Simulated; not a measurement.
# Mn3As2O6Sb2Na2, r2SCAN: a self-consistent calculation at fixed positions

Program: an electronic-structure code (development build), plane waves with its own PAW datasets. The cell is a stack of two films. It was generated, and needn't be a real material.

## Input

Lengths are in Å, energies in eV and positions fractional. Keys for the starting density, mixing and convergence are left out.

```yaml
crystal:
  lattice:
    - [4.397761, -0.034319, 0.007839]
    - [0.036363, -4.658241, -0.020565]
    - [0.021836, 0.054064, 12.193221]
  atoms:
    - { symbol: Mn, position: [0.438132, 0.955509, 0.19171] }
    - { symbol: As, position: [0.935281, 0.458159, 0.321245] }
    - { symbol: As, position: [0.928598, 0.487916, 0.064863] }
    - { symbol: O, position: [0.7072, 0.786112, 0.338093] }
    - { symbol: O, position: [0.658996, 0.334544, 0.192371] }
    - { symbol: O, position: [0.694385, 0.796532, 0.064262] }
    - { symbol: O, position: [0.172328, 0.617577, 0.194408] }
    - { symbol: O, position: [0.144951, 0.146571, 0.058978] }
    - { symbol: O, position: [0.158397, 0.150035, 0.33148] }
    - { symbol: Sb, position: [0.222059, 0.801594, 0.446862] }
    - { symbol: Sb, position: [0.700177, 0.302536, 0.824794] }
    - { symbol: Na, position: [0.229515, 0.807549, 0.718165] }
    - { symbol: Na, position: [0.727809, 0.330541, 0.545793] }
    - { symbol: Mn, position: [0.733944, 0.847961, 0.922757] }
    - { symbol: Mn, position: [0.206855, 0.319532, 0.913295] }
kpoints:
  mp_grid: { grid: [4, 4, 2], shift: [0.5, 0.5, 0.0] }
magnetization:
  spin_polarized: false
scf:
  occupations: { method: fermi_dirac }
  lower_state_search: "off"
hamiltonian:
  pseudopotentials: { kind: paw }
  xc: r2scan
basis:
  ecutwfc: 500
```

## Result

- Free energy: -40814.5097 eV per cell, -2720.9673 eV per atom (its zero depends on the PAW datasets)
- Energy extrapolated to zero smearing: -40814.2590 eV per cell
- Valence electrons: 159
- k-points at the start of the run: 16
- Spin: not polarised

Electrons near each atom are the smooth valence density's integral over a sphere (radii in Å: Mn 1.40, As 1.40, O 0.95, Sb 1.40, Na 1.40). The spheres may overlap, only waves up to 11 Å⁻¹ are summed, and the values aren't ionic charges.

| Atom | Electrons |
|---|---|
| Mn 1 | 14.40 |
| As 2 | 15.15 |
| As 3 | 15.10 |
| O 4 | 5.65 |
| O 5 | 5.60 |
| O 6 | 5.85 |
| O 7 | 5.67 |
| O 8 | 5.68 |
| O 9 | 5.77 |
| Sb 10 | 13.02 |
| Sb 11 | 13.42 |
| Na 12 | 8.22 |
| Na 13 | 8.23 |
| Mn 14 | 14.91 |
| Mn 15 | 14.78 |

Long-wave Fourier components of the smooth valence density, as its integral over the cell times exp(-iG·r), in electrons:

| h k l | d, Å | Re | Im |
|---|---|---|---|
| 0 0 1 | 12.193 | 29.6 | -24.6 |
| 0 0 2 | 6.096 | 0.53 | 20.5 |
| 0 1 0 | 4.658 | -8.63 | -0.69 |
| 1 0 0 | 4.397 | 13.4 | 6.50 |
| 0 1 -1 | 4.364 | -11.4 | -11.9 |
| 0 1 1 | 4.338 | 7.35 | -6.75 |
| 1 0 1 | 4.141 | -4.09 | 4.38 |
| 1 0 -1 | 4.132 | 5.41 | 17.7 |
| 0 0 3 | 4.064 | -6.91 | 5.12 |
| 0 1 -2 | 3.717 | -8.05 | 4.49 |
| 0 1 2 | 3.685 | 3.06 | 0.28 |
| 1 0 2 | 3.573 | 8.12 | 13.2 |
| 1 0 -2 | 3.560 | 14.3 | -4.36 |
| 1 1 0 | 3.223 | -20.2 | -21.2 |

This state isn't known to be the ground state.
